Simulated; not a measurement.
# SrBi2O6, BLYP: a self-consistent calculation at fixed positions

Program: an electronic-structure code (development build), plane waves with its own PAW datasets. The cell is strained, with displaced atoms. It was generated, and needn't be a real material.

## Input

Lengths are in Å, energies in eV and positions fractional. Keys for the starting density, mixing and convergence are left out.

```yaml
crystal:
  lattice:
    - [2.931037, 5.198955, 0.033099]
    - [-2.601552, 5.008727, 0.118332]
    - [-0.082147, 0.084263, 5.422102]
  atoms:
    - { symbol: Sr, position: [0.054367, 0.965371, 0.018581] }
    - { symbol: Bi, position: [0.349768, 0.294965, 0.4881] }
    - { symbol: Bi, position: [0.655155, 0.69803, 0.523061] }
    - { symbol: O, position: [0.58554, 0.435458, 0.294637] }
    - { symbol: O, position: [0.931964, 0.61856, 0.239994] }
    - { symbol: O, position: [0.381863, 0.99269, 0.281555] }
    - { symbol: O, position: [0.007544, 0.375158, 0.723774] }
    - { symbol: O, position: [0.358699, 0.650724, 0.760173] }
    - { symbol: O, position: [0.655738, 0.981923, 0.696123] }
kpoints:
  mp_grid: { grid: [4, 4, 4], shift: [0.5, 0.5, 0.0] }
magnetization:
  spin_polarized: false
scf:
  occupations: { method: fermi_dirac }
  lower_state_search: "off"
hamiltonian:
  pseudopotentials: { kind: paw }
  xc: blyp
basis:
  ecutwfc: 420
```

## Result

- Free energy: -31817.5990 eV per cell, -3535.2888 eV per atom (its zero depends on the PAW datasets)
- Energy extrapolated to zero smearing: -31817.5913 eV per cell
- Valence electrons: 76
- k-points at the start of the run: 32
- Spin: not polarised

Electrons near each atom are the smooth valence density's integral over a sphere (radii in Å: Sr 1.40, Bi 1.40, O 0.95). The spheres may overlap, only waves up to 11 Å⁻¹ are summed, and the values aren't ionic charges.

| Atom | Electrons |
|---|---|
| Sr 1 | 8.04 |
| Bi 2 | 13.01 |
| Bi 3 | 13.36 |
| O 4 | 5.56 |
| O 5 | 5.55 |
| O 6 | 5.76 |
| O 7 | 5.58 |
| O 8 | 5.54 |
| O 9 | 5.79 |

Long-wave Fourier components of the smooth valence density, as its integral over the cell times exp(-iG·r), in electrons:

| h k l | d, Å | Re | Im |
|---|---|---|---|
| 0 0 1 | 5.418 | -20.5 | -0.11 |
| 1 1 0 | 5.093 | -12.5 | -3.76 |
| 1 0 0 | 4.997 | -11.0 | -0.80 |
| 0 1 0 | 4.723 | -5.17 | 4.37 |
| 1 1 1 | 3.772 | 17.2 | 0.29 |
| 1 0 -1 | 3.698 | 18.5 | -4.84 |
| 1 1 -1 | 3.653 | 18.8 | -1.18 |
| 1 0 1 | 3.649 | 17.5 | -2.11 |
| 0 1 1 | 3.637 | 8.54 | 3.34 |
| 0 1 -1 | 3.488 | 10.5 | 2.15 |
| 2 1 0 | 2.983 | 4.02 | -5.97 |
| 1 2 0 | 2.809 | 7.65 | 3.53 |
| 1 -1 0 | 2.761 | 8.74 | -1.70 |
| 0 0 2 | 2.709 | -5.17 | -2.05 |

This state isn't known to be the ground state.
